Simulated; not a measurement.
# Sb4Se3I4, PBEsol: a self-consistent calculation at fixed positions

Program: an electronic-structure code (development build), plane waves with its own PAW datasets. The cell is a crystal's, with a point defect. It was generated, and needn't be a real material.

## Input

Lengths are in Å, energies in eV and positions fractional. Keys for the starting density, mixing and convergence are left out.

```yaml
crystal:
  lattice:
    - [8.731335, -0.007342, -0.014939]
    - [-0.003484, 4.15215, 0.004074]
    - [-0.017883, 0.010279, 10.48052]
  atoms:
    - { symbol: Sb, position: [0.116621, 0.291117, 0.139108] }
    - { symbol: Sb, position: [0.373466, 0.773644, 0.623013] }
    - { symbol: Sb, position: [0.609902, 0.234273, 0.365464] }
    - { symbol: Sb, position: [0.885972, 0.762695, 0.881839] }
    - { symbol: Se, position: [0.874648, 0.240356, 0.039588] }
    - { symbol: Se, position: [0.672268, 0.709665, 0.530812] }
    - { symbol: Se, position: [0.338547, 0.277619, 0.443177] }
    - { symbol: I, position: [0.513775, 0.247341, 0.833727] }
    - { symbol: I, position: [0.986765, 0.728392, 0.328201] }
    - { symbol: I, position: [0.01353, 0.344704, 0.693072] }
    - { symbol: I, position: [0.503489, 0.750822, 0.157157] }
kpoints:
  mp_grid: { grid: [2, 4, 2], shift: [0.5, 0.5, 0.0] }
magnetization:
  spin_polarized: false
scf:
  occupations: { method: fermi_dirac, width: 0.0787 }
  lower_state_search: "off"
hamiltonian:
  pseudopotentials: { kind: paw }
  xc: pbesol
basis:
  ecutwfc: 420
```

## Result

- Free energy: -71634.6757 eV per cell, -6512.2432 eV per atom (its zero depends on the PAW datasets)
- Energy extrapolated to zero smearing: -71634.6345 eV per cell
- Valence electrons: 176
- k-points at the start of the run: 8
- Spin: not polarised

Electrons near each atom are the smooth valence density's integral over a sphere (radii in Å: Sb 1.40, Se 1.40, I 1.40). The spheres may overlap, only waves up to 11 Å⁻¹ are summed, and the values aren't ionic charges.

| Atom | Electrons |
|---|---|
| Sb 1 | 13.00 |
| Sb 2 | 12.82 |
| Sb 3 | 12.98 |
| Sb 4 | 12.96 |
| Se 5 | 15.20 |
| Se 6 | 14.92 |
| Se 7 | 14.99 |
| I 8 | 15.01 |
| I 9 | 15.02 |
| I 10 | 15.07 |
| I 11 | 15.04 |

Long-wave Fourier components of the smooth valence density, as its integral over the cell times exp(-iG·r), in electrons:

| h k l | d, Å | Re | Im |
|---|---|---|---|
| 0 0 1 | 10.480 | -10.8 | -6.80 |
| 1 0 0 | 8.731 | -4.16 | 11.7 |
| 1 0 -1 | 6.720 | 25.1 | 11.9 |
| 1 0 1 | 6.697 | 19.9 | 11.2 |
| 0 0 2 | 5.240 | 2.31 | -0.98 |
| 1 0 -2 | 4.500 | 8.04 | 15.2 |
| 1 0 2 | 4.486 | -24.4 | 6.79 |
| 2 0 0 | 4.366 | 42.8 | 11.2 |
| 0 1 0 | 4.152 | -12.4 | -10.6 |
| 2 0 -1 | 4.035 | 32.1 | 10.6 |
| 2 0 1 | 4.025 | -0.71 | 10.7 |
| 0 1 1 | 3.863 | 7.36 | -15.1 |
| 0 1 -1 | 3.858 | 5.02 | -11.2 |
| 1 -1 0 | 3.752 | 4.11 | 6.76 |

This state isn't known to be the ground state.
